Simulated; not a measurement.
# Al4I2La4, PBE: a self-consistent calculation at fixed positions

Program: an electronic-structure code (development build), plane waves with its own PAW datasets. The cell is strained, with displaced atoms. It was generated, and needn't be a real material. It carries a charge of -2 e.

## Input

Lengths are in Å, energies in eV and positions fractional. Keys for the starting density, mixing and convergence are left out.

```yaml
crystal:
  lattice:
    - [4.267031, -0.05711, -0.069182]
    - [-2.182974, 3.864693, 0.106396]
    - [-0.278593, 0.333887, 17.779269]
  atoms:
    - { symbol: Al, position: [0.721633, 0.344851, 0.998113] }
    - { symbol: Al, position: [0.290497, 0.684696, 0.501862] }
    - { symbol: Al, position: [0.68436, 0.308111, 0.491525] }
    - { symbol: Al, position: [0.264806, 0.616249, 0.981948] }
    - { symbol: I, position: [0.32122, 0.651477, 0.256848] }
    - { symbol: I, position: [0.583944, 0.261726, 0.75396] }
    - { symbol: La, position: [0.023299, 0.053318, 0.116664] }
    - { symbol: La, position: [0.979893, 0.004975, 0.609324] }
    - { symbol: La, position: [0.979872, 0.963862, 0.380628] }
    - { symbol: La, position: [0.911679, 0.946949, 0.859231] }
kpoints:
  mp_grid: { grid: [5, 5, 1], shift: [0.5, 0.0, 0.5] }
magnetization:
  spin_polarized: false
scf:
  occupations: { method: fermi_dirac }
  lower_state_search: "off"
hamiltonian:
  pseudopotentials: { kind: paw }
  xc: pbe
total_charge: -2
basis:
  ecutwfc: 420
```

## Result

- Free energy: -42161.4291 eV per cell, -4216.1429 eV per atom (its zero depends on the PAW datasets)
- Energy extrapolated to zero smearing: -42161.3370 eV per cell
- Valence electrons: 92
- k-points at the start of the run: 13
- Spin: not polarised

Electrons near each atom are the smooth valence density's integral over a sphere (radii in Å: Al 1.40, I 1.40, La 1.40). The spheres may overlap, only waves up to 11 Å⁻¹ are summed, and the values aren't ionic charges.

| Atom | Electrons |
|---|---|
| Al 1 | 2.43 |
| Al 2 | 2.46 |
| Al 3 | 2.45 |
| Al 4 | 2.41 |
| I 5 | 15.20 |
| I 6 | 15.25 |
| La 7 | 8.30 |
| La 8 | 8.34 |
| La 9 | 8.35 |
| La 10 | 8.36 |

Long-wave Fourier components of the smooth valence density, as the integral over the cell of the density times exp(-iG·r), in electrons:

| h k l | d, Å | Re | Im |
|---|---|---|---|
| 0 0 1 | 17.763 | -1.69 | 0.86 |
| 0 0 2 | 8.882 | -19.5 | 3.07 |
| 0 0 3 | 5.921 | -2.42 | -1.51 |
| 0 0 4 | 4.441 | 6.16 | -8.29 |
| 0 1 0 | 3.833 | 11.5 | -1.34 |
| 0 1 1 | 3.776 | 18.4 | 4.52 |
| 1 -1 0 | 3.768 | 7.56 | 2.32 |
| 1 -1 -1 | 3.720 | -20.1 | 0.03 |
| 0 1 -1 | 3.719 | -21.0 | -8.21 |
| 1 0 0 | 3.687 | 4.45 | -1.33 |
| 1 -1 1 | 3.652 | 19.0 | 1.47 |
| 1 0 -1 | 3.617 | 17.9 | 6.08 |
| 1 0 1 | 3.604 | -19.4 | -4.40 |
| 0 1 2 | 3.568 | 1.50 | 0.59 |

This state isn't known to be the ground state.
